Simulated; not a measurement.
# O7NAs2Dy2, PBE: a self-consistent calculation at fixed positions

Program: an electronic-structure code (development build), plane waves with its own PAW datasets. The cell is a crystal's, with a point defect. It was generated, and needn't be a real material.

## Input

Lengths are in Å, energies in eV and positions fractional. Keys for the starting density, mixing and convergence are left out.

```yaml
crystal:
  lattice:
    - [-3.542966, 3.52722, 3.198091]
    - [3.55895, -3.469633, 3.151479]
    - [3.577426, 3.504093, -3.13357]
  atoms:
    - { symbol: O, position: [0.495114, 0.318794, 0.181025] }
    - { symbol: O, position: [0.068171, 0.431614, 0.305927] }
    - { symbol: O, position: [0.160269, 0.332076, 0.850139] }
    - { symbol: O, position: [0.132836, 0.765361, 0.681807] }
    - { symbol: O, position: [0.250072, 0.943561, 0.348023] }
    - { symbol: O, position: [0.698736, 0.527284, 0.867414] }
    - { symbol: "N", position: [0.628222, 0.972104, 0.708066] }
    - { symbol: O, position: [0.704928, 0.831566, 0.162578] }
    - { symbol: As, position: [0.478333, 0.474464, 0.953231] }
    - { symbol: As, position: [0.259653, 0.754509, 0.508887] }
    - { symbol: Dy, position: [0.94794, 0.981343, 0.991714] }
    - { symbol: Dy, position: [0.76598, 0.170545, 0.462501] }
kpoints:
  mp_grid: { grid: [4, 4, 4], shift: [0.5, 0.5, 0.0] }
magnetization:
  spin_polarized: false
scf:
  occupations: { method: fermi_dirac }
  lower_state_search: "off"
hamiltonian:
  pseudopotentials: { kind: paw }
  xc: pbe
basis:
  ecutwfc: 420
```

## Result

- Free energy: -35268.1552 eV per cell, -2939.0129 eV per atom (its zero depends on the PAW datasets)
- Energy extrapolated to zero smearing: -35267.4504 eV per cell
- Valence electrons: 117
- k-points at the start of the run: 32
- Spin: not polarised

Electrons near each atom are the smooth valence density's integral over a sphere (radii in Å: O 0.95, N 1.02, As 1.40, Dy 1.40). The spheres may overlap, only waves up to 11 Å⁻¹ are summed, and the values aren't ionic charges.

| Atom | Electrons |
|---|---|
| O 1 | 5.64 |
| O 2 | 5.92 |
| O 3 | 5.99 |
| O 4 | 6.18 |
| O 5 | 5.81 |
| O 6 | 6.10 |
| N 7 | 5.01 |
| O 8 | 5.93 |
| As 9 | 17.99 |
| As 10 | 18.52 |
| Dy 11 | 18.14 |
| Dy 12 | 17.96 |

Long-wave Fourier components of the smooth valence density, as its integral over the cell times exp(-iG·r), in electrons:

| h k l | d, Å | Re | Im |
|---|---|---|---|
| 0 0 1 | 5.032 | 3.49 | -0.24 |
| 1 -1 0 | 4.984 | 2.16 | 10.2 |
| 1 0 0 | 4.755 | 3.73 | 4.34 |
| 0 1 0 | 4.755 | 9.30 | -0.14 |
| 1 0 -1 | 4.732 | -4.93 | 8.42 |
| 0 1 -1 | 4.670 | -3.56 | 2.41 |
| 1 -1 -1 | 3.568 | 55.4 | -7.53 |
| 1 -1 1 | 3.515 | 55.7 | 0.14 |
| 1 1 -1 | 3.174 | -5.09 | 0.47 |
| 0 1 1 | 2.868 | -14.2 | -7.31 |
| 1 0 1 | 2.854 | 0.14 | 7.16 |
| 2 -1 -1 | 2.840 | 6.51 | -2.00 |
| 1 0 -2 | 2.839 | 3.06 | 2.64 |
| 2 -1 0 | 2.831 | -15.0 | 17.2 |

This state isn't known to be the ground state.
